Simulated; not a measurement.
# Sr4Si4N8, PBE: a self-consistent calculation at fixed positions

Program: an electronic-structure code (development build), plane waves with its own PAW datasets. The cell is strained, with displaced atoms. It was generated, and needn't be a real material.

## Input

Lengths are in Å, energies in eV and positions fractional. Keys for the starting density, mixing and convergence are left out.

```yaml
crystal:
  lattice:
    - [6.076302, -0.043177, -0.041368]
    - [-0.052626, 7.477204, 0.032402]
    - [-2.263588, 0.038266, 5.163347]
  atoms:
    - { symbol: Sr, position: [0.343795, 0.559391, 0.170947] }
    - { symbol: Sr, position: [0.688467, 0.076719, 0.352808] }
    - { symbol: Sr, position: [0.637013, 0.422389, 0.845742] }
    - { symbol: Sr, position: [0.32578, 0.944067, 0.650974] }
    - { symbol: Si, position: [0.125898, 0.141682, 0.069574] }
    - { symbol: Si, position: [0.922848, 0.662154, 0.441525] }
    - { symbol: Si, position: [0.91319, 0.865073, 0.92247] }
    - { symbol: Si, position: [0.100455, 0.373645, 0.57239] }
    - { symbol: "N", position: [0.208403, 0.587996, 0.601402] }
    - { symbol: "N", position: [0.810296, 0.083918, 0.966835] }
    - { symbol: "N", position: [0.812532, 0.412338, 0.42748] }
    - { symbol: "N", position: [0.245933, 0.904063, 0.090656] }
    - { symbol: "N", position: [0.232011, 0.211965, 0.367387] }
    - { symbol: "N", position: [0.788429, 0.725243, 0.101609] }
    - { symbol: "N", position: [0.777234, 0.765205, 0.636275] }
    - { symbol: "N", position: [0.205846, 0.273014, 0.885121] }
kpoints:
  mp_grid: { grid: [3, 3, 4], shift: [0.0, 0.5, 0.0] }
magnetization:
  spin_polarized: false
scf:
  occupations: { method: fermi_dirac }
  lower_state_search: "off"
hamiltonian:
  pseudopotentials: { kind: paw }
  xc: pbe
basis:
  ecutwfc: 420
```

## Result

- Free energy: -19807.4803 eV per cell, -1237.9675 eV per atom (its zero depends on the PAW datasets)
- Energy extrapolated to zero smearing: -19807.4803 eV per cell
- Valence electrons: 96
- k-points at the start of the run: 19
- Spin: not polarised

Electrons near each atom are the smooth valence density's integral over a sphere (radii in Å: Sr 1.40, Si 1.40, N 1.02). The spheres may overlap, only waves up to 11 Å⁻¹ are summed, and the values aren't ionic charges.

| Atom | Electrons |
|---|---|
| Sr 1 | 8.04 |
| Sr 2 | 8.08 |
| Sr 3 | 8.05 |
| Sr 4 | 8.08 |
| Si 5 | 6.02 |
| Si 6 | 5.08 |
| Si 7 | 5.43 |
| Si 8 | 5.64 |
| N 9 | 5.19 |
| N 10 | 5.03 |
| N 11 | 5.10 |
| N 12 | 4.93 |
| N 13 | 5.06 |
| N 14 | 4.98 |
| N 15 | 5.06 |
| N 16 | 5.18 |

Long-wave Fourier components of the smooth valence density, as the integral over the cell of the density times exp(-iG·r), in electrons:

| h k l | d, Å | Re | Im |
|---|---|---|---|
| 0 1 0 | 7.476 | 0.43 | -1.14 |
| 1 0 0 | 5.548 | 1.50 | -1.58 |
| 0 0 1 | 5.148 | 0.49 | -0.52 |
| 1 0 -1 | 4.898 | -1.54 | 0.11 |
| 1 -1 0 | 4.476 | 3.46 | -0.30 |
| 1 1 0 | 4.435 | -1.36 | 0.48 |
| 0 1 1 | 4.257 | 1.16 | -1.43 |
| 0 1 -1 | 4.223 | 3.84 | 1.38 |
| 1 -1 -1 | 4.129 | 6.20 | -0.22 |
| 1 1 -1 | 4.067 | 5.92 | 1.31 |
| 0 2 0 | 3.738 | 5.55 | -0.88 |
| 1 0 1 | 3.182 | -0.31 | 0.22 |
| 1 -2 0 | 3.114 | -8.50 | -0.39 |
| 1 2 0 | 3.087 | -7.74 | -2.98 |

This state isn't known to be the ground state.
